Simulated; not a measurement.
# F6CdTi, a composed functional: a self-consistent calculation at fixed positions

Program: an electronic-structure code (development build), plane waves with its own PAW datasets. The cell is strained, with displaced atoms. It was generated, and needn't be a real material.

## Input

Lengths are in Å, energies in eV and positions fractional. Keys for the starting density, mixing and convergence are left out.

```yaml
crystal:
  lattice:
    - [5.297849, 0.029303, 0.074961]
    - [-2.623548, 4.70392, -0.085506]
    - [-2.574315, 1.509269, 4.608988]
  atoms:
    - { symbol: F, position: [0.376223, 0.969396, 0.203984] }
    - { symbol: F, position: [0.023101, 0.224507, 0.209255] }
    - { symbol: F, position: [0.7635, 0.589162, 0.217359] }
    - { symbol: F, position: [0.631932, 0.037977, 0.827081] }
    - { symbol: F, position: [0.927867, 0.786661, 0.78145] }
    - { symbol: F, position: [0.244943, 0.409813, 0.776789] }
    - { symbol: Cd, position: [0.986001, 0.016894, 0.98893] }
    - { symbol: Ti, position: [0.498582, 0.4975, 0.499409] }
kpoints:
  mp_grid: { grid: [4, 4, 4], shift: [0.0, 0.5, 0.5] }
magnetization:
  spin_polarized: false
scf:
  occupations: { method: fermi_dirac }
  lower_state_search: "off"
hamiltonian:
  pseudopotentials: { kind: paw }
  xc: { exchange: r2scan, correlation: pbesol }
basis:
  ecutwfc: 500
```

## Result

- Free energy: -15649.2632 eV per cell, -1956.1579 eV per atom (its zero depends on the PAW datasets)
- Energy extrapolated to zero smearing: -15649.1835 eV per cell
- Valence electrons: 74
- k-points at the start of the run: 32
- Spin: not polarised

Electrons near each atom are the smooth valence density's integral over a sphere (radii in Å: F 0.96, Cd 1.40, Ti 1.40). The spheres may overlap, only waves up to 11 Å⁻¹ are summed, and the values aren't ionic charges.

| Atom | Electrons |
|---|---|
| F 1 | 6.72 |
| F 2 | 6.75 |
| F 3 | 6.69 |
| F 4 | 6.88 |
| F 5 | 6.76 |
| F 6 | 6.71 |
| Cd 7 | 20.37 |
| Ti 8 | 9.93 |

Long-wave Fourier components of the smooth valence density, as the integral over the cell of the density times exp(-iG·r), in electrons:

| h k l | d, Å | Re | Im |
|---|---|---|---|
| 0 0 1 | 4.660 | 17.5 | 0.72 |
| 0 1 0 | 4.498 | 11.5 | -2.24 |
| 1 0 0 | 4.424 | 11.3 | 3.39 |
| 1 -1 -1 | 4.322 | 12.4 | 0.17 |
| 1 -1 0 | 3.903 | 24.7 | 3.83 |
| 0 1 1 | 3.873 | 23.6 | -1.11 |
| 1 0 -1 | 3.840 | 22.4 | 1.97 |
| 0 1 -1 | 2.837 | 24.6 | -2.63 |
| 1 0 1 | 2.812 | 19.3 | 3.06 |
| 1 -1 -2 | 2.736 | 19.3 | 1.57 |
| 1 1 0 | 2.718 | 6.45 | 0.20 |
| 1 -2 -1 | 2.691 | 3.87 | 1.41 |
| 2 -1 -1 | 2.648 | 2.05 | 0.54 |
| 1 -1 1 | 2.427 | -1.24 | 5.87 |

This state isn't known to be the ground state.
